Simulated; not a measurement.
# Ni4Ta4Si8, a composed functional: a self-consistent calculation at fixed positions

Program: an electronic-structure code (development build), plane waves with its own PAW datasets. The cell is a known structure type with other elements put in, at an estimated volume. It was generated, and needn't be a real material.

## Input

Lengths are in Å, energies in eV and positions fractional. Keys for the starting density, mixing and convergence are left out.

```yaml
crystal:
  lattice:
    - [6.829235, 0.0, 0.0]
    - [0.0, 3.509013, 0.0]
    - [0.0, 0.0, 9.23716]
  atoms:
    - { symbol: Ni, position: [0.008, 0.25, 0.618] }
    - { symbol: Ni, position: [0.492, 0.75, 0.118] }
    - { symbol: Ni, position: [0.508, 0.25, 0.882] }
    - { symbol: Ni, position: [0.992, 0.75, 0.382] }
    - { symbol: Ta, position: [0.135, 0.25, 0.13] }
    - { symbol: Ta, position: [0.365, 0.75, 0.63] }
    - { symbol: Ta, position: [0.635, 0.25, 0.37] }
    - { symbol: Ta, position: [0.865, 0.75, 0.87] }
    - { symbol: Si, position: [0.175, 0.25, 0.84] }
    - { symbol: Si, position: [0.325, 0.75, 0.34] }
    - { symbol: Si, position: [0.675, 0.25, 0.66] }
    - { symbol: Si, position: [0.825, 0.75, 0.16] }
    - { symbol: Si, position: [0.242, 0.25, 0.404] }
    - { symbol: Si, position: [0.258, 0.75, 0.904] }
    - { symbol: Si, position: [0.742, 0.25, 0.096] }
    - { symbol: Si, position: [0.758, 0.75, 0.596] }
kpoints:
  mp_grid: { grid: [3, 5, 2], shift: [0.5, 0.5, 0.5] }
magnetization:
  spin_polarized: false
scf:
  occupations: { method: fermi_dirac }
  lower_state_search: "off"
hamiltonian:
  pseudopotentials: { kind: paw }
  xc: { exchange: { rpw86: 0.37, slater: 0.63 }, correlation: pbe }
basis:
  ecutwfc: 420
```

## Result

- Free energy: -67056.3198 eV per cell, -4191.0200 eV per atom (its zero depends on the PAW datasets)
- Energy extrapolated to zero smearing: -67056.1554 eV per cell
- Valence electrons: 156
- k-points at the start of the run: 6
- Spin: not polarised

Electrons near each atom are the smooth valence density's integral over a sphere (radii in Å: Ni 1.38, Ta 1.40, Si 1.40). The spheres may overlap, only waves up to 11 Å⁻¹ are summed, and the values aren't ionic charges.

| Atom | Electrons |
|---|---|
| Ni 1 | 17.90 |
| Ni 2 | 17.90 |
| Ni 3 | 17.90 |
| Ni 4 | 17.90 |
| Ta 5 | 11.15 |
| Ta 6 | 11.15 |
| Ta 7 | 11.15 |
| Ta 8 | 11.15 |
| Si 9 | 4.60 |
| Si 10 | 4.60 |
| Si 11 | 4.60 |
| Si 12 | 4.60 |
| Si 13 | 4.56 |
| Si 14 | 4.56 |
| Si 15 | 4.56 |
| Si 16 | 4.56 |

Long-wave Fourier components of the smooth valence density, as its integral over the cell times exp(-iG·r), in electrons:

| h k l | d, Å | Re | Im |
|---|---|---|---|
| 1 0 1 | 5.491 | -27.4 | 0.00 |
| 1 0 -1 | 5.491 | -27.4 | 0.00 |
| 0 0 2 | 4.619 | 2.46 | 0.00 |
| 1 0 2 | 3.826 | -14.8 | 0.00 |
| 1 0 -2 | 3.826 | 14.8 | 0.00 |
| 2 0 0 | 3.415 | 44.0 | 0.00 |
| 0 1 1 | 3.280 | 18.8 | 0.00 |
| 0 1 -1 | 3.280 | -18.8 | 0.00 |
| 2 0 1 | 3.203 | -13.1 | 0.00 |
| 2 0 -1 | 3.203 | 13.1 | 0.00 |
| 1 1 1 | 2.957 | -9.72 | 0.00 |
| 1 1 -1 | 2.957 | -9.72 | 0.00 |
| 1 -1 1 | 2.957 | 9.72 | 0.00 |
| 1 -1 -1 | 2.957 | 9.72 | 0.00 |

This state isn't known to be the ground state.
